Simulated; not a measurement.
# C2ONH3, r2SCAN: a self-consistent calculation at fixed positions

Program: an electronic-structure code (development build), plane waves with its own PAW datasets. The system is an isolated atom, molecule or cluster in a periodic box.

## Input

Lengths are in Å, energies in eV and positions fractional. Keys for the starting density, mixing and convergence are left out.

```yaml
crystal:
  lattice:
    - [10.460014, 0.0, 0.0]
    - [0.0, 10.873358, 0.0]
    - [0.0, 0.0, 11.870362]
  atoms:
    - { symbol: C, position: [0.554497441, 0.476592455, 0.457449859] }
    - { symbol: C, position: [0.577190564, 0.529371866, 0.556060839] }
    - { symbol: O, position: [0.600500662, 0.580972129, 0.647966174] }
    - { symbol: "N", position: [0.479524238, 0.539862631, 0.367393865] }
    - { symbol: H, position: [0.585838665, 0.384312612, 0.446205574] }
    - { symbol: H, position: [0.532873971, 0.615687388, 0.352033826] }
    - { symbol: H, position: [0.399499338, 0.575269048, 0.412793817] }
kpoints:
  mp_grid: { grid: [1, 1, 1], shift: [0.0, 0.0, 0.0] }
magnetization:
  spin_polarized: false
scf:
  occupations: { method: fermi_dirac }
  lower_state_search: "off"
hamiltonian:
  pseudopotentials: { kind: paw }
  xc: r2scan
basis:
  ecutwfc: 500
```

## Result

- Free energy: -1501.9103 eV per cell, -214.5586 eV per atom (its zero depends on the PAW datasets)
- Energy extrapolated to zero smearing: -1501.9103 eV per cell
- Valence electrons: 22
- k-points at the start of the run: 1
- Spin: not polarised

Electrons near each atom are the smooth valence density's integral over a sphere (radii in Å: C 1.06, O 0.95, N 1.02, H 0.66). The spheres may overlap, only waves up to 11 Å⁻¹ are summed, and the values aren't ionic charges.

| Atom | Electrons |
|---|---|
| C 1 | 4.70 |
| C 2 | 4.82 |
| O 3 | 5.83 |
| N 4 | 5.36 |
| H 5 | 0.89 |
| H 6 | 0.98 |
| H 7 | 0.88 |

Long-wave Fourier components of the smooth valence density, as its integral over the cell times exp(-iG·r), in electrons:

| h k l | d, Å | Re | Im |
|---|---|---|---|
| 0 0 1 | 11.870 | -16.3 | -0.10 |
| 0 1 0 | 10.873 | -19.7 | 4.59 |
| 1 0 0 | 10.460 | -19.0 | 6.02 |
| 0 1 1 | 8.018 | 13.3 | -2.35 |
| 0 1 -1 | 8.018 | 16.0 | -2.99 |
| 1 0 1 | 7.848 | 10.6 | -3.61 |
| 1 0 -1 | 7.848 | 17.6 | -5.41 |
| 1 1 0 | 7.538 | 15.8 | -9.09 |
| 1 -1 0 | 7.538 | 18.3 | -1.42 |
| 1 1 1 | 6.364 | -8.15 | 3.51 |
| 1 1 -1 | 6.364 | -16.0 | 8.92 |
| 1 -1 1 | 6.364 | -11.2 | 2.49 |
| 1 -1 -1 | 6.364 | -15.5 | 1.06 |
| 0 0 2 | 5.935 | 4.13 | 0.82 |

This state isn't known to be the ground state.
